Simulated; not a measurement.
# As2O8Tb2, a composed functional: a self-consistent calculation at fixed positions

Program: an electronic-structure code (development build), plane waves with its own PAW datasets. The cell is strained, with displaced atoms. It was generated, and needn't be a real material.

## Input

Lengths are in Å, energies in eV and positions fractional. Keys for the starting density, mixing and convergence are left out.

```yaml
crystal:
  lattice:
    - [-3.384851, 3.537766, 3.329667]
    - [3.337358, -3.496415, 3.229999]
    - [3.536511, 3.648075, -3.283279]
  atoms:
    - { symbol: As, position: [0.499133, 0.500828, 0.996202] }
    - { symbol: As, position: [0.249445, 0.753374, 0.496439] }
    - { symbol: O, position: [0.507913, 0.332825, 0.183481] }
    - { symbol: O, position: [0.082342, 0.404231, 0.320104] }
    - { symbol: O, position: [0.149551, 0.324562, 0.816677] }
    - { symbol: O, position: [0.082262, 0.759423, 0.678757] }
    - { symbol: O, position: [0.242678, 0.926373, 0.323706] }
    - { symbol: O, position: [0.674581, 0.492496, 0.823268] }
    - { symbol: O, position: [0.600705, 0.922753, 0.679868] }
    - { symbol: O, position: [0.666414, 0.845553, 0.179357] }
    - { symbol: Tb, position: [0.995523, 0.995658, 0.003908] }
    - { symbol: Tb, position: [0.754333, 0.24937, 0.501166] }
kpoints:
  mp_grid: { grid: [4, 4, 4], shift: [0.0, 0.0, 0.5] }
magnetization:
  spin_polarized: false
scf:
  occupations: { method: fermi_dirac }
  lower_state_search: "off"
hamiltonian:
  pseudopotentials: { kind: paw }
  xc:
    exchange: { pbe: { weight: 1.0, kappa: 0.989, mu: 0.1925 } }
    correlation: lyp
basis:
  ecutwfc: 420
```

## Result

- Free energy: -34029.0338 eV per cell, -2835.7528 eV per atom (its zero depends on the PAW datasets)
- Energy extrapolated to zero smearing: -34028.5523 eV per cell
- Valence electrons: 116
- k-points at the start of the run: 32
- Spin: not polarised

Electrons near each atom are the smooth valence density's integral over a sphere (radii in Å: As 1.40, O 0.95, Tb 1.40). The spheres may overlap, only waves up to 11 Å⁻¹ are summed, and the values aren't ionic charges.

| Atom | Electrons |
|---|---|
| As 1 | 16.89 |
| As 2 | 16.93 |
| O 3 | 5.76 |
| O 4 | 5.86 |
| O 5 | 5.77 |
| O 6 | 5.83 |
| O 7 | 5.81 |
| O 8 | 5.84 |
| O 9 | 5.76 |
| O 10 | 5.89 |
| Tb 11 | 16.76 |
| Tb 12 | 16.76 |

Long-wave Fourier components of the smooth valence density, as its integral over the cell times exp(-iG·r), in electrons:

| h k l | d, Å | Re | Im |
|---|---|---|---|
| 0 0 1 | 5.074 | -0.26 | -0.24 |
| 1 0 0 | 4.875 | 1.14 | 1.00 |
| 1 -1 0 | 4.859 | 0.18 | 0.18 |
| 0 1 -1 | 4.811 | -0.13 | 1.70 |
| 1 0 -1 | 4.780 | 0.86 | 0.10 |
| 0 1 0 | 4.707 | 1.10 | -0.36 |
| 1 -1 1 | 3.590 | 54.8 | -0.15 |
| 1 -1 -1 | 3.434 | 53.6 | 0.25 |
| 1 1 -1 | 3.279 | -0.09 | 0.87 |
| 1 0 1 | 2.910 | -6.31 | 6.01 |
| 0 1 -2 | 2.899 | -4.71 | 7.16 |
| 1 0 -2 | 2.850 | -5.60 | -4.00 |
| 2 -1 0 | 2.843 | -6.52 | 5.45 |
| 0 1 1 | 2.832 | -5.52 | -5.18 |

This state isn't known to be the ground state.
